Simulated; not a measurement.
# TmPd2Si2, a composed functional: a self-consistent calculation at fixed positions

Program: an electronic-structure code (development build), plane waves with its own PAW datasets. The cell is a slab in vacuum. It was generated, and needn't be a real material.

## Input

Lengths are in Å, energies in eV and positions fractional. Keys for the starting density, mixing and convergence are left out.

```yaml
crystal:
  lattice:
    - [5.927103, 0.0, 0.0]
    - [-2.915969, -5.02106, 0.0]
    - [0.0, 0.0, 18.70783935]
  atoms:
    - { symbol: Tm, position: [0.102477, 0.115725, 0.45655793] }
    - { symbol: Pd, position: [0.134875, 0.622863, 0.53435907] }
    - { symbol: Pd, position: [0.694514, 0.165635, 0.54564502] }
    - { symbol: Si, position: [0.703182, 0.510832, 0.45435498] }
    - { symbol: Si, position: [0.501881, 0.800773, 0.46273523] }
kpoints:
  mp_grid: { grid: [4, 4, 1], shift: [0.0, 0.5, 0.0] }
magnetization:
  spin_polarized: false
scf:
  occupations: { method: gaussian, width: 0.01 }
hamiltonian:
  pseudopotentials: { kind: paw }
  xc: { exchange: r2scan, correlation: pbesol }
efield:
  axis: 3
  dipole_correction: true
basis:
  ecutwfc: 500
```

## Result

- Free energy: -28201.2364 eV per cell, -5640.2473 eV per atom (its zero depends on the PAW datasets)
- Energy extrapolated to zero smearing: -28201.2352 eV per cell
- Valence electrons: 67
- k-points at the start of the run: 8
- Spin: not polarised

Electrons near each atom are the smooth valence density's integral over a sphere (radii in Å: Tm 1.40, Pd 1.40, Si 1.40). The spheres may overlap, only waves up to 11 Å⁻¹ are summed, and the values aren't ionic charges.

| Atom | Electrons |
|---|---|
| Tm 1 | 20.72 |
| Pd 2 | 17.27 |
| Pd 3 | 17.25 |
| Si 4 | 3.05 |
| Si 5 | 3.32 |

Long-wave Fourier components of the smooth valence density, as its integral over the cell times exp(-iG·r), in electrons:

| h k l | d, Å | Re | Im |
|---|---|---|---|
| 0 0 1 | 18.708 | -63.8 | 0.75 |
| 0 0 2 | 9.354 | 54.8 | -1.68 |
| 0 0 3 | 6.236 | -41.8 | 2.77 |
| 1 0 0 | 5.125 | 17.0 | -6.13 |
| 1 -1 0 | 5.083 | -10.8 | 5.59 |
| 0 1 0 | 5.021 | 9.42 | -12.7 |
| 1 0 1 | 4.943 | -20.4 | 3.56 |
| 1 0 -1 | 4.943 | -12.5 | 8.76 |
| 1 -1 1 | 4.905 | 9.70 | -17.9 |
| 1 -1 -1 | 4.905 | 11.2 | 7.19 |
| 0 1 1 | 4.849 | -10.3 | 8.51 |
| 0 1 -1 | 4.849 | -7.54 | 15.4 |
| 0 0 4 | 4.677 | 27.3 | -3.85 |
| 1 0 2 | 4.495 | 22.3 | -1.19 |

This state isn't known to be the ground state.
